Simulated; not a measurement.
# K4Zn4Co6, PBE: a self-consistent calculation at fixed positions

Program: an electronic-structure code (development build), plane waves with its own PAW datasets. The cell is a known structure type with other elements put in, at an estimated volume. It was generated, and needn't be a real material.

## Input

Lengths are in Å, energies in eV and positions fractional. Keys for the starting density, mixing and convergence are left out.

```yaml
crystal:
  lattice:
    - [0.0, 4.127539, 0.0]
    - [7.825661, -2.06377, 0.0]
    - [-0.997622, 2.06377, -9.305113]
  atoms:
    - { symbol: K, position: [0.26694, 0.86979, 0.33591] }
    - { symbol: K, position: [0.73306, 0.13021, 0.66409] }
    - { symbol: K, position: [0.39248, 0.73675, 0.95179] }
    - { symbol: K, position: [0.60752, 0.26325, 0.04821] }
    - { symbol: Zn, position: [0.03802, 0.76172, 0.68568] }
    - { symbol: Zn, position: [0.96198, 0.23828, 0.31432] }
    - { symbol: Zn, position: [0.4113, 0.4737, 0.6511] }
    - { symbol: Zn, position: [0.5887, 0.5263, 0.3489] }
    - { symbol: Co, position: [0.07517, 0.02567, 0.87533] }
    - { symbol: Co, position: [0.92483, 0.97433, 0.12467] }
    - { symbol: Co, position: [0.15194, 0.50662, 0.20274] }
    - { symbol: Co, position: [0.84806, 0.49338, 0.79726] }
    - { symbol: Co, position: [0.3892, 0.23654, 0.45814] }
    - { symbol: Co, position: [0.6108, 0.76346, 0.54186] }
kpoints:
  mp_grid: { grid: [5, 3, 2], shift: [0.0, 0.0, 0.5] }
magnetization:
  spin_polarized: false
scf:
  occupations: { method: fermi_dirac }
  lower_state_search: "off"
hamiltonian:
  pseudopotentials: { kind: paw }
  xc: pbe
basis:
  ecutwfc: 420
```

## Result

- Free energy: -50168.3090 eV per cell, -3583.4506 eV per atom (its zero depends on the PAW datasets)
- Energy extrapolated to zero smearing: -50167.6772 eV per cell
- Valence electrons: 186
- k-points at the start of the run: 15
- Spin: not polarised

Electrons near each atom are the smooth valence density's integral over a sphere (radii in Å: K 1.40, Zn 1.40, Co 1.39). The spheres may overlap, only waves up to 11 Å⁻¹ are summed, and the values aren't ionic charges.

| Atom | Electrons |
|---|---|
| K 1 | 7.95 |
| K 2 | 7.95 |
| K 3 | 7.98 |
| K 4 | 7.98 |
| Zn 5 | 11.35 |
| Zn 6 | 11.35 |
| Zn 7 | 11.31 |
| Zn 8 | 11.31 |
| Co 9 | 16.24 |
| Co 10 | 16.24 |
| Co 11 | 16.32 |
| Co 12 | 16.32 |
| Co 13 | 16.40 |
| Co 14 | 16.40 |

Long-wave Fourier components of the smooth valence density, as its integral over the cell times exp(-iG·r), in electrons:

| h k l | d, Å | Re | Im |
|---|---|---|---|
| 0 0 1 | 9.305 | -13.9 | 0.00 |
| 0 1 0 | 7.781 | -8.61 | 0.00 |
| 0 1 -1 | 6.309 | 31.3 | 0.00 |
| 0 1 1 | 5.679 | 0.24 | 0.00 |
| 0 0 2 | 4.653 | -14.6 | 0.00 |
| 0 1 -2 | 4.195 | 11.2 | 0.00 |
| 1 0 0 | 3.923 | 11.2 | 0.00 |
| 1 -1 1 | 3.923 | 11.3 | 0.00 |
| 0 2 0 | 3.890 | 13.2 | 0.00 |
| 1 0 1 | 3.879 | 23.6 | 0.00 |
| 1 -1 0 | 3.879 | 23.6 | 0.00 |
| 0 1 2 | 3.818 | 40.9 | 0.00 |
| 0 2 -1 | 3.734 | 33.3 | 0.00 |
| 0 2 1 | 3.461 | 43.9 | 0.00 |

This state isn't known to be the ground state.
